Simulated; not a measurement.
# ZrF6Cs2, PBE: a self-consistent calculation at fixed positions

Program: an electronic-structure code (development build), plane waves with its own PAW datasets. The cell matches entry 1534287 of the Crystallography Open Database, at 0.993 times its volume per atom.

## Input

Lengths are in Å, energies in eV and positions fractional. Keys for the starting density, mixing and convergence are left out.

```yaml
crystal:
  lattice:
    - [3.197074, 5.537491, 0.0]
    - [-3.197074, 5.537491, 0.0]
    - [0.0, 0.0, 4.99761]
  atoms:
    - { symbol: Zr, position: [0.0, 0.0, 0.0] }
    - { symbol: F, position: [0.16, 0.68, 0.198] }
    - { symbol: F, position: [0.16, 0.16, 0.198] }
    - { symbol: F, position: [0.68, 0.16, 0.198] }
    - { symbol: F, position: [0.84, 0.32, 0.802] }
    - { symbol: F, position: [0.32, 0.84, 0.802] }
    - { symbol: F, position: [0.84, 0.84, 0.802] }
    - { symbol: Cs, position: [0.3333, 0.3334, 0.692] }
    - { symbol: Cs, position: [0.6667, 0.6666, 0.308] }
kpoints:
  mp_grid: { grid: [3, 3, 4], shift: [0.0, 0.0, 0.5] }
magnetization:
  spin_polarized: false
scf:
  occupations: { method: gaussian, width: 0.0538 }
  lower_state_search: "off"
hamiltonian:
  pseudopotentials: { kind: paw }
  xc: pbe
basis:
  ecutwfc: 420
```

## Result

- Free energy: -20389.4498 eV per cell, -2265.4944 eV per atom (its zero depends on the PAW datasets)
- Energy extrapolated to zero smearing: -20389.4498 eV per cell
- Valence electrons: 72
- k-points at the start of the run: 12
- Spin: not polarised

Electrons near each atom are the smooth valence density's integral over a sphere (radii in Å: Zr 1.40, F 0.96, Cs 1.40). The spheres may overlap, only waves up to 11 Å⁻¹ are summed, and the values aren't ionic charges.

| Atom | Electrons |
|---|---|
| Zr 1 | 10.45 |
| F 2 | 6.72 |
| F 3 | 6.72 |
| F 4 | 6.72 |
| F 5 | 6.72 |
| F 6 | 6.72 |
| F 7 | 6.72 |
| Cs 8 | 6.70 |
| Cs 9 | 6.70 |

Long-wave Fourier components of the smooth valence density, as its integral over the cell times exp(-iG·r), in electrons:

| h k l | d, Å | Re | Im |
|---|---|---|---|
| 0 1 0 | 5.537 | 11.3 | 0.00 |
| 1 0 0 | 5.537 | 11.4 | 0.00 |
| 1 1 0 | 5.537 | 11.4 | 0.00 |
| 0 0 1 | 4.998 | 17.1 | 0.00 |
| 0 1 1 | 3.710 | 9.03 | 0.00 |
| 0 1 -1 | 3.710 | 13.2 | 0.00 |
| 1 0 1 | 3.710 | 9.03 | 0.00 |
| 1 0 -1 | 3.710 | 13.2 | 0.00 |
| 1 1 1 | 3.710 | 13.2 | 0.00 |
| 1 1 -1 | 3.710 | 9.03 | 0.00 |
| 1 2 0 | 3.197 | 1.71 | 0.00 |
| 1 -1 0 | 3.197 | 1.71 | 0.00 |
| 2 1 0 | 3.197 | 1.71 | 0.00 |
| 0 2 0 | 2.769 | -12.9 | 0.00 |

This state isn't known to be the ground state.
